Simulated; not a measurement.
# O8Cd4Sn2F, a composed functional: a self-consistent calculation at fixed positions

Program: an electronic-structure code (development build), plane waves with its own PAW datasets. The cell is a crystal's, with a point defect. It was generated, and needn't be a real material.

## Input

Lengths are in Å, energies in eV and positions fractional. Keys for the starting density, mixing and convergence are left out.

```yaml
crystal:
  lattice:
    - [5.580154, -0.057073, -0.05936]
    - [-0.101757, 9.557886, 0.083287]
    - [-0.034175, 0.026895, 3.07343]
  atoms:
    - { symbol: O, position: [0.371527, 0.309828, 0.020292] }
    - { symbol: O, position: [0.631345, 0.694674, 0.983] }
    - { symbol: O, position: [0.87076, 0.194016, 0.997987] }
    - { symbol: O, position: [0.125834, 0.810652, 0.999831] }
    - { symbol: Cd, position: [0.053371, 0.321579, 0.486427] }
    - { symbol: Cd, position: [0.94139, 0.679529, 0.485609] }
    - { symbol: Cd, position: [0.558254, 0.179937, 0.493923] }
    - { symbol: Cd, position: [0.452873, 0.820901, 0.496875] }
    - { symbol: Sn, position: [0.999211, 0.000384, 0.996898] }
    - { symbol: Sn, position: [0.509012, 0.495154, 0.99414] }
    - { symbol: O, position: [0.209825, 0.050099, 0.492576] }
    - { symbol: O, position: [0.791237, 0.951984, 0.503422] }
    - { symbol: O, position: [0.715676, 0.446937, 0.492402] }
    - { symbol: O, position: [0.293041, 0.548792, 0.493785] }
    - { symbol: F, position: [0.385075, 0.025231, 0.963066] }
kpoints:
  mp_grid: { grid: [3, 2, 6], shift: [0.0, 0.0, 0.5] }
magnetization:
  spin_polarized: false
scf:
  occupations: { method: fermi_dirac }
  lower_state_search: "off"
hamiltonian:
  pseudopotentials: { kind: paw }
  xc: { exchange: rpbe, correlation: lda }
basis:
  ecutwfc: 420
```

## Result

- Free energy: -50871.8110 eV per cell, -3391.4541 eV per atom (its zero depends on the PAW datasets)
- Energy extrapolated to zero smearing: -50871.7482 eV per cell
- Valence electrons: 163
- k-points at the start of the run: 18
- Spin: not polarised

Electrons near each atom are the smooth valence density's integral over a sphere (radii in Å: O 0.95, Cd 1.40, Sn 1.40, F 0.96). The spheres may overlap, only waves up to 11 Å⁻¹ are summed, and the values aren't ionic charges.

| Atom | Electrons |
|---|---|
| O 1 | 5.85 |
| O 2 | 5.81 |
| O 3 | 5.81 |
| O 4 | 5.82 |
| Cd 5 | 18.82 |
| Cd 6 | 18.79 |
| Cd 7 | 18.84 |
| Cd 8 | 18.80 |
| Sn 9 | 13.39 |
| Sn 10 | 13.29 |
| O 11 | 5.85 |
| O 12 | 5.87 |
| O 13 | 5.87 |
| O 14 | 5.82 |
| F 15 | 6.82 |

Long-wave Fourier components of the smooth valence density, as its integral over the cell times exp(-iG·r), in electrons:

| h k l | d, Å | Re | Im |
|---|---|---|---|
| 0 1 0 | 9.555 | 6.71 | -1.70 |
| 1 0 0 | 5.578 | -4.88 | -1.68 |
| 1 -1 0 | 4.861 | 1.49 | -5.02 |
| 0 2 0 | 4.778 | -13.4 | -0.50 |
| 1 1 0 | 4.775 | -0.93 | -3.70 |
| 1 -2 0 | 3.666 | -16.6 | -5.31 |
| 1 2 0 | 3.592 | 8.78 | -3.68 |
| 0 3 0 | 3.185 | 5.26 | -3.72 |
| 0 0 1 | 3.073 | -32.9 | -2.04 |
| 0 1 1 | 2.940 | 4.37 | 1.15 |
| 0 1 -1 | 2.911 | 6.34 | -3.00 |
| 1 -3 0 | 2.791 | 51.7 | -5.84 |
| 2 0 0 | 2.789 | 39.5 | 4.10 |
| 1 3 0 | 2.742 | 48.8 | -1.12 |

This state isn't known to be the ground state.
